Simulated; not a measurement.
# Ir4Sb4S4, PBE: a self-consistent calculation at fixed positions

Program: an electronic-structure code (development build), plane waves with its own PAW datasets. The cell is strained, with displaced atoms. It was generated, and needn't be a real material.

## Input

Lengths are in Å, energies in eV and positions fractional. Keys for the starting density, mixing and convergence are left out.

```yaml
crystal:
  lattice:
    - [6.177677, -0.006779, -0.152392]
    - [-0.006779, 5.838764, 0.006555]
    - [-0.152392, 0.006555, 6.243454]
  atoms:
    - { symbol: Ir, position: [0.977841, 0.256875, 0.984286] }
    - { symbol: Ir, position: [0.001093, 0.734335, 0.511378] }
    - { symbol: Ir, position: [0.528092, 0.26834, 0.509781] }
    - { symbol: Ir, position: [0.475681, 0.730108, 0.007838] }
    - { symbol: Sb, position: [0.384147, 0.604183, 0.3844] }
    - { symbol: Sb, position: [0.626456, 0.364083, 0.885495] }
    - { symbol: Sb, position: [0.13755, 0.620465, 0.85606] }
    - { symbol: Sb, position: [0.867054, 0.364879, 0.364278] }
    - { symbol: S, position: [0.627083, 0.865437, 0.618129] }
    - { symbol: S, position: [0.378505, 0.113808, 0.126262] }
    - { symbol: S, position: [0.879388, 0.887639, 0.126017] }
    - { symbol: S, position: [0.137183, 0.119326, 0.610052] }
kpoints:
  mp_grid: { grid: [3, 3, 3], shift: [0.5, 0.5, 0.0] }
magnetization:
  spin_polarized: false
scf:
  occupations: { method: fermi_dirac }
  lower_state_search: "off"
hamiltonian:
  pseudopotentials: { kind: paw }
  xc: pbe
basis:
  ecutwfc: 420
```

## Result

- Free energy: -77288.2028 eV per cell, -6440.6836 eV per atom (its zero depends on the PAW datasets)
- Energy extrapolated to zero smearing: -77288.1994 eV per cell
- Valence electrons: 152
- k-points at the start of the run: 14
- Spin: not polarised

Electrons near each atom are the smooth valence density's integral over a sphere (radii in Å: Ir 1.40, Sb 1.40, S 1.32). The spheres may overlap, only waves up to 11 Å⁻¹ are summed, and the values aren't ionic charges.

| Atom | Electrons |
|---|---|
| Ir 1 | 16.31 |
| Ir 2 | 16.27 |
| Ir 3 | 16.48 |
| Ir 4 | 16.29 |
| Sb 5 | 13.54 |
| Sb 6 | 13.62 |
| Sb 7 | 13.62 |
| Sb 8 | 13.46 |
| S 9 | 5.33 |
| S 10 | 5.32 |
| S 11 | 5.31 |
| S 12 | 5.31 |

Long-wave Fourier components of the smooth valence density, as its integral over the cell times exp(-iG·r), in electrons:

| h k l | d, Å | Re | Im |
|---|---|---|---|
| 0 0 1 | 6.238 | -0.94 | 2.54 |
| 1 0 0 | 6.172 | -1.53 | 2.48 |
| 0 1 0 | 5.839 | -27.7 | -2.39 |
| 1 0 -1 | 4.499 | -2.55 | -3.64 |
| 1 0 1 | 4.284 | 2.03 | 0.96 |
| 0 1 1 | 4.267 | 0.80 | -1.97 |
| 0 1 -1 | 4.258 | 2.36 | -0.66 |
| 1 -1 0 | 4.246 | -18.2 | 0.78 |
| 1 1 0 | 4.237 | 23.8 | 1.11 |
| 1 -1 -1 | 3.569 | -11.9 | 29.5 |
| 1 1 -1 | 3.558 | 13.8 | -26.8 |
| 1 -1 1 | 3.454 | 6.49 | 24.3 |
| 1 1 1 | 3.454 | -9.54 | -27.4 |
| 0 0 2 | 3.119 | 40.7 | 23.2 |

This state isn't known to be the ground state.
